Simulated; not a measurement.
# Ga2In2, RPBE: a self-consistent calculation at fixed positions

Program: an electronic-structure code (development build), plane waves with its own PAW datasets. The cell is a known structure type with other elements put in, then strained and with its atoms displaced. It was generated, and needn't be a real material.

## Input

Lengths are in Å, energies in eV and positions fractional. Keys for the starting density, mixing and convergence are left out.

```yaml
crystal:
  lattice:
    - [4.294544, -0.002376, -0.006048]
    - [2.150235, -5.382221, -0.00292]
    - [0.005538, 7.7e-05, -3.938975]
  atoms:
    - { symbol: Ga, position: [0.17874, 0.667309, 0.7295] }
    - { symbol: Ga, position: [0.914527, 0.286548, 0.3292] }
    - { symbol: In, position: [0.453647, 0.177312, 0.720087] }
    - { symbol: In, position: [0.53711, 0.898744, 0.242528] }
kpoints:
  mp_grid: { grid: [5, 4, 5], shift: [0.0, 0.5, 0.0] }
magnetization:
  spin_polarized: false
scf:
  occupations: { method: fermi_dirac }
  lower_state_search: "off"
hamiltonian:
  pseudopotentials: { kind: paw }
  xc: rpbe
basis:
  ecutwfc: 420
```

## Result

- Free energy: -18787.2567 eV per cell, -4696.8142 eV per atom (its zero depends on the PAW datasets)
- Energy extrapolated to zero smearing: -18787.2250 eV per cell
- Valence electrons: 52
- k-points at the start of the run: 50
- Spin: not polarised

Electrons near each atom are the smooth valence density's integral over a sphere (radii in Å: Ga 1.40, In 1.40). The spheres may overlap, only waves up to 11 Å⁻¹ are summed, and the values aren't ionic charges.

| Atom | Electrons |
|---|---|
| Ga 1 | 11.74 |
| Ga 2 | 11.85 |
| In 3 | 11.82 |
| In 4 | 11.71 |

Long-wave Fourier components of the smooth valence density, as its integral over the cell times exp(-iG·r), in electrons:

| h k l | d, Å | Re | Im |
|---|---|---|---|
| 0 1 0 | 5.381 | 5.08 | -4.44 |
| 1 1 0 | 3.990 | -5.87 | 1.81 |
| 1 0 0 | 3.987 | -4.58 | -4.54 |
| 0 0 1 | 3.939 | -7.52 | 1.01 |
| 0 1 -1 | 3.179 | 5.59 | 10.5 |
| 0 1 1 | 3.178 | -3.10 | -0.78 |
| 1 1 1 | 2.807 | -23.6 | 6.29 |
| 1 0 1 | 2.806 | 12.2 | -3.27 |
| 1 1 -1 | 2.800 | 21.0 | -2.41 |
| 1 0 -1 | 2.799 | -18.4 | 1.96 |
| 1 2 0 | 2.755 | -18.2 | 0.58 |
| 1 -1 0 | 2.752 | -20.2 | 5.24 |
| 0 2 0 | 2.691 | -14.0 | -2.44 |
| 1 2 1 | 2.259 | -6.95 | 2.96 |

This state isn't known to be the ground state.
